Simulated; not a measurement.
# NaCd4As3Sn2Au2Mg2, r2SCAN: a self-consistent calculation at fixed positions

Program: an electronic-structure code (development build), plane waves with its own PAW datasets. The cell is a stack of two films. It was generated, and needn't be a real material.

## Input

Lengths are in Å, energies in eV and positions fractional. Keys for the starting density, mixing and convergence are left out.

```yaml
crystal:
  lattice:
    - [4.529857, -0.133047, 0.007478]
    - [2.380147, -3.826467, -0.079675]
    - [0.031993, 0.412079, 19.308266]
  atoms:
    - { symbol: Na, position: [0.763764, 0.412403, 0.394889] }
    - { symbol: Cd, position: [0.350188, 0.167681, 0.265151] }
    - { symbol: Cd, position: [0.087662, 0.755891, 0.52232] }
    - { symbol: Cd, position: [0.676352, 0.467675, 0.051905] }
    - { symbol: Cd, position: [0.066433, 0.751741, 0.173014] }
    - { symbol: As, position: [0.397627, 0.10581, 0.488906] }
    - { symbol: As, position: [0.059342, 0.811111, 0.302082] }
    - { symbol: As, position: [0.368756, 0.105912, 0.11045] }
    - { symbol: Sn, position: [0.709351, 0.743802, 0.751499] }
    - { symbol: Sn, position: [0.965203, 0.106296, 0.941784] }
    - { symbol: Au, position: [0.70659, 0.687026, 0.601042] }
    - { symbol: Au, position: [0.005909, 0.053828, 0.799542] }
    - { symbol: Mg, position: [0.004491, 0.095505, 0.644314] }
    - { symbol: Mg, position: [0.36894, 0.357626, 0.854279] }
kpoints:
  mp_grid: { grid: [5, 5, 1], shift: [0.5, 0.0, 0.0] }
magnetization:
  spin_polarized: false
scf:
  occupations: { method: fermi_dirac }
  lower_state_search: "off"
hamiltonian:
  pseudopotentials: { kind: paw }
  xc: r2scan
basis:
  ecutwfc: 500
```

## Result

- Free energy: -91413.3685 eV per cell, -6529.5263 eV per atom (its zero depends on the PAW datasets)
- Energy extrapolated to zero smearing: -91413.3072 eV per cell
- Valence electrons: 220
- k-points at the start of the run: 13
- Spin: not polarised

Electrons near each atom are the smooth valence density's integral over a sphere (radii in Å: Na 1.40, Cd 1.40, As 1.40, Sn 1.40, Au 1.40, Mg 1.40). The spheres may overlap, only waves up to 11 Å⁻¹ are summed, and the values aren't ionic charges.

| Atom | Electrons |
|---|---|
| Na 1 | 8.24 |
| Cd 2 | 18.81 |
| Cd 3 | 19.02 |
| Cd 4 | 18.80 |
| Cd 5 | 18.80 |
| As 6 | 14.10 |
| As 7 | 14.23 |
| As 8 | 14.10 |
| Sn 9 | 12.31 |
| Sn 10 | 12.29 |
| Au 11 | 18.04 |
| Au 12 | 18.08 |
| Mg 13 | 9.06 |
| Mg 14 | 8.97 |

Long-wave Fourier components of the smooth valence density, as its integral over the cell times exp(-iG·r), in electrons:

| h k l | d, Å | Re | Im |
|---|---|---|---|
| 0 0 1 | 19.294 | -5.15 | -7.50 |
| 0 0 2 | 9.647 | -5.92 | -21.7 |
| 0 0 3 | 6.431 | -27.5 | 9.05 |
| 0 0 4 | 4.824 | 14.8 | -38.7 |
| 1 1 0 | 3.981 | 4.02 | -0.97 |
| 1 1 -1 | 3.914 | -4.30 | -18.4 |
| 1 1 1 | 3.885 | 42.5 | 1.95 |
| 0 0 5 | 3.859 | -9.45 | -2.37 |
| 1 0 0 | 3.775 | 25.1 | -6.86 |
| 0 1 0 | 3.752 | 26.0 | 8.28 |
| 1 0 1 | 3.724 | -35.2 | 12.5 |
| 0 1 -1 | 3.714 | -2.97 | -29.6 |
| 1 1 -2 | 3.705 | 16.2 | -32.3 |
| 1 0 -1 | 3.687 | 25.4 | -6.33 |

This state isn't known to be the ground state.
